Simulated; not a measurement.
# Eu3Pt7Si2, r2SCAN: a self-consistent calculation at fixed positions

Program: an electronic-structure code (development build), plane waves with its own PAW datasets. The cell is a known structure type with other elements put in, at an estimated volume. It was generated, and needn't be a real material.

## Input

Lengths are in Å, energies in eV and positions fractional. Keys for the starting density, mixing and convergence are left out.

```yaml
crystal:
  lattice:
    - [5.640956, 0.0, 0.0]
    - [-2.820478, 4.885212, 0.0]
    - [-2.820478, 1.628401, 7.760394]
  atoms:
    - { symbol: Eu, position: [0.14405, 0.85595, 0.43215] }
    - { symbol: Eu, position: [0.85595, 0.14405, 0.56785] }
    - { symbol: Eu, position: [0.0, 0.0, 0.0] }
    - { symbol: Pt, position: [0.564, 0.436, 0.19626] }
    - { symbol: Pt, position: [0.564, 0.93174, 0.19626] }
    - { symbol: Pt, position: [0.06826, 0.436, 0.19626] }
    - { symbol: Pt, position: [0.436, 0.564, 0.80374] }
    - { symbol: Pt, position: [0.93174, 0.564, 0.80374] }
    - { symbol: Pt, position: [0.436, 0.06826, 0.80374] }
    - { symbol: Pt, position: [0.5, 0.5, 0.5] }
    - { symbol: Si, position: [0.331, 0.669, 0.993] }
    - { symbol: Si, position: [0.669, 0.331, 0.007] }
kpoints:
  mp_grid: { grid: [4, 4, 3], shift: [0.0, 0.0, 0.5] }
magnetization:
  spin_polarized: false
scf:
  occupations: { method: fermi_dirac }
  lower_state_search: standard
hamiltonian:
  pseudopotentials: { kind: paw }
  xc: r2scan
basis:
  ecutwfc: 500
```

## Result

- Free energy: -115364.5051 eV per cell, -9613.7088 eV per atom (its zero depends on the PAW datasets)
- Energy extrapolated to zero smearing: -115364.2751 eV per cell
- Valence electrons: 185
- k-points at the start of the run: 26 (the crystal's symmetry wasn't imposed)
- Spin: not polarised

Electrons near each atom are the smooth valence density's integral over a sphere (radii in Å: Eu 1.40, Pt 1.40, Si 1.40). The spheres may overlap, only waves up to 11 Å⁻¹ are summed, and the values aren't ionic charges.

| Atom | Electrons |
|---|---|
| Eu 1 | 14.70 |
| Eu 2 | 14.70 |
| Eu 3 | 14.79 |
| Pt 4 | 17.39 |
| Pt 5 | 17.39 |
| Pt 6 | 17.39 |
| Pt 7 | 17.39 |
| Pt 8 | 17.39 |
| Pt 9 | 17.39 |
| Pt 10 | 16.97 |
| Si 11 | 5.45 |
| Si 12 | 5.45 |

Long-wave Fourier components of the smooth valence density, as its integral over the cell times exp(-iG·r), in electrons:

| h k l | d, Å | Re | Im |
|---|---|---|---|
| 0 0 1 | 7.760 | 10.5 | 0.00 |
| 0 1 0 | 4.781 | -15.1 | 0.00 |
| 1 0 0 | 4.781 | -15.1 | 0.00 |
| 1 -1 -1 | 4.781 | -15.1 | 0.00 |
| 1 0 -1 | 4.505 | -0.09 | 0.00 |
| 1 -1 0 | 4.505 | -0.08 | 0.00 |
| 0 1 1 | 4.505 | -0.10 | 0.00 |
| 0 0 2 | 3.880 | -17.7 | 0.00 |
| 0 1 -1 | 3.742 | 3.60 | 0.00 |
| 1 0 1 | 3.742 | 3.61 | 0.00 |
| 1 -1 -2 | 3.742 | 3.59 | 0.00 |
| 1 0 -2 | 3.370 | 4.77 | 0.00 |
| 1 -1 1 | 3.370 | 4.77 | 0.00 |
| 0 1 2 | 3.370 | 4.78 | 0.00 |

This state isn't known to be the ground state.
